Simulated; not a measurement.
# Nd2Cu2Si2, PBE +U: a self-consistent calculation at fixed positions

Program: an electronic-structure code (development build), plane waves with its own PAW datasets. The cell is strained, with displaced atoms. It was generated, and needn't be a real material.

## Input

Lengths are in Å, energies in eV and positions fractional. Keys for the starting density, mixing and convergence are left out.

```yaml
crystal:
  lattice:
    - [4.236045, 0.026509, -0.036094]
    - [-2.095065, 3.639976, 0.035136]
    - [-0.067062, 0.036662, 7.843966]
  atoms:
    - { symbol: Nd, position: [0.974632, 0.981697, 0.012055] }
    - { symbol: Nd, position: [0.996112, 0.974761, 0.48792] }
    - { symbol: Cu, position: [0.302123, 0.647254, 0.246684] }
    - { symbol: Cu, position: [0.714266, 0.315861, 0.742964] }
    - { symbol: Si, position: [0.354724, 0.677769, 0.781539] }
    - { symbol: Si, position: [0.665912, 0.352737, 0.269759] }
kpoints:
  mp_grid: { grid: [5, 5, 3], shift: [0.5, 0.0, 0.0] }
magnetization:
  spin_polarized: true
scf:
  occupations: { method: fermi_dirac, width: 0.0285 }
hamiltonian:
  pseudopotentials: { kind: paw }
  xc: pbe
  hubbard:
    projectors: atomic
    sites:
      - { species: Cu, l: d, u_eff: 5.11 }
      - { species: Nd, l: f, u_eff: 5.62 }
basis:
  ecutwfc: 420
```

## Result

- Free energy: -29184.9096 eV per cell, -4864.1516 eV per atom (its zero depends on the PAW datasets)
- Energy extrapolated to zero smearing: -29184.9066 eV per cell
- Valence electrons: 74
- k-points at the start of the run: 38
- Spin: collinear
- Total spin moment of the cell: about 6.2 μB

Electrons near each atom are the smooth valence density's integral over a sphere (radii in Å: Nd 1.40, Cu 1.40, Si 1.40). The spheres may overlap, only waves up to 11 Å⁻¹ are summed, and the values aren't ionic charges. The spin moments are the program's own, from other spheres that don't overlap.

| Atom | Electrons | Spin moment, μB |
|---|---|---|
| Nd 1 | 11.47 | 3.00 |
| Nd 2 | 11.47 | 3.00 |
| Cu 3 | 18.79 | -0.01 |
| Cu 4 | 18.71 | -0.01 |
| Si 5 | 3.38 | -0.03 |
| Si 6 | 3.49 | -0.03 |

Long-wave Fourier components of the smooth valence density, as its integral over the cell times exp(-iG·r), in electrons:

| h k l | d, Å | Re | Im |
|---|---|---|---|
| 0 0 1 | 7.843 | -0.17 | -1.89 |
| 0 0 2 | 3.921 | -19.0 | -0.79 |
| 1 0 0 | 3.684 | 5.53 | 2.10 |
| 0 1 0 | 3.653 | -1.73 | 0.53 |
| 1 -1 0 | 3.644 | -7.01 | 2.85 |
| 1 0 -1 | 3.348 | 26.7 | -0.67 |
| 1 -1 -1 | 3.330 | -18.6 | 7.28 |
| 0 1 1 | 3.324 | 24.0 | 3.22 |
| 1 0 1 | 3.322 | -27.0 | -0.13 |
| 0 1 -1 | 3.299 | -23.7 | -1.21 |
| 1 -1 1 | 3.280 | 19.3 | -2.40 |
| 1 0 -2 | 2.699 | 18.4 | 0.41 |
| 1 -1 -2 | 2.696 | 30.6 | -4.73 |
| 0 1 2 | 2.686 | 24.6 | 3.57 |

This state isn't known to be the ground state. An open f shell has many self-consistent states, and a run often ends in a higher one.
